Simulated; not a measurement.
# O8H4P2Cs, a composed functional: a self-consistent calculation at fixed positions

Program: an electronic-structure code (development build), plane waves with its own PAW datasets. The cell is a crystal's, with a point defect. It was generated, and needn't be a real material.

## Input

Lengths are in Å, energies in eV and positions fractional. Keys for the starting density, mixing and convergence are left out.

```yaml
crystal:
  lattice:
    - [7.923337, 0.025032, -0.011357]
    - [0.020195, 6.409547, 0.02244]
    - [-1.494982, 0.01164, 4.666526]
  atoms:
    - { symbol: O, position: [0.323227, 0.73943, 0.857851] }
    - { symbol: O, position: [0.6838, 0.252814, 0.159709] }
    - { symbol: H, position: [0.345686, 0.754294, 0.203108] }
    - { symbol: H, position: [0.650666, 0.247006, 0.791233] }
    - { symbol: P, position: [0.229917, 0.744231, 0.517418] }
    - { symbol: P, position: [0.758265, 0.252799, 0.483986] }
    - { symbol: O, position: [0.385016, 0.747494, 0.379687] }
    - { symbol: O, position: [0.615741, 0.247916, 0.633714] }
    - { symbol: H, position: [0.995403, 0.496873, 0.502318] }
    - { symbol: H, position: [0.003739, 0.001204, 0.505304] }
    - { symbol: O, position: [0.131744, 0.554575, 0.424153] }
    - { symbol: O, position: [0.868949, 0.055449, 0.584811] }
    - { symbol: O, position: [0.871963, 0.449509, 0.570668] }
    - { symbol: O, position: [0.129, 0.948353, 0.414275] }
    - { symbol: Cs, position: [0.266627, 0.253382, 0.043123] }
kpoints:
  mp_grid: { grid: [3, 3, 4], shift: [0.0, 0.0, 0.5] }
magnetization:
  spin_polarized: false
scf:
  occupations: { method: fermi_dirac, width: 0.0133 }
  lower_state_search: "off"
hamiltonian:
  pseudopotentials: { kind: paw }
  xc:
    exchange: { pbe: { weight: 1.0, kappa: 0.624, mu: 0.1313 } }
    correlation: { pbe: { weight: 1.0, beta: 0.071 } }
basis:
  ecutwfc: 420
```

## Result

- Free energy: -11594.4196 eV per cell, -772.9613 eV per atom (its zero depends on the PAW datasets)
- Energy extrapolated to zero smearing: -11594.4138 eV per cell
- Valence electrons: 71
- k-points at the start of the run: 18
- Spin: not polarised

Electrons near each atom are the smooth valence density's integral over a sphere (radii in Å: O 0.95, H 0.66, P 1.39, Cs 1.40). The spheres may overlap, only waves up to 11 Å⁻¹ are summed, and the values aren't ionic charges.

| Atom | Electrons |
|---|---|
| O 1 | 5.71 |
| O 2 | 5.80 |
| H 3 | 1.52 |
| H 4 | 1.89 |
| P 5 | 9.87 |
| P 6 | 10.03 |
| O 7 | 6.15 |
| O 8 | 6.29 |
| H 9 | 0.76 |
| H 10 | 0.69 |
| O 11 | 5.99 |
| O 12 | 5.86 |
| O 13 | 5.90 |
| O 14 | 5.89 |
| Cs 15 | 6.68 |

Long-wave Fourier components of the smooth valence density, as its integral over the cell times exp(-iG·r), in electrons:

| h k l | d, Å | Re | Im |
|---|---|---|---|
| 1 0 0 | 7.542 | 2.87 | -7.05 |
| 0 1 0 | 6.409 | -0.82 | -6.63 |
| 1 1 0 | 4.904 | 24.0 | 1.08 |
| 1 -1 0 | 4.864 | -23.6 | 0.04 |
| 0 0 1 | 4.664 | -21.7 | -1.60 |
| 1 0 -1 | 4.656 | -5.96 | -5.28 |
| 0 1 1 | 3.784 | 1.82 | -3.98 |
| 2 0 0 | 3.771 | -14.5 | 0.81 |
| 1 -1 -1 | 3.771 | 12.8 | 0.79 |
| 1 1 -1 | 3.764 | -10.4 | -0.56 |
| 0 1 -1 | 3.759 | -1.53 | -3.99 |
| 1 0 1 | 3.514 | -16.8 | -4.18 |
| 2 0 -1 | 3.504 | 2.76 | -0.38 |
| 2 1 0 | 3.262 | -9.70 | 3.28 |

This state isn't known to be the ground state.
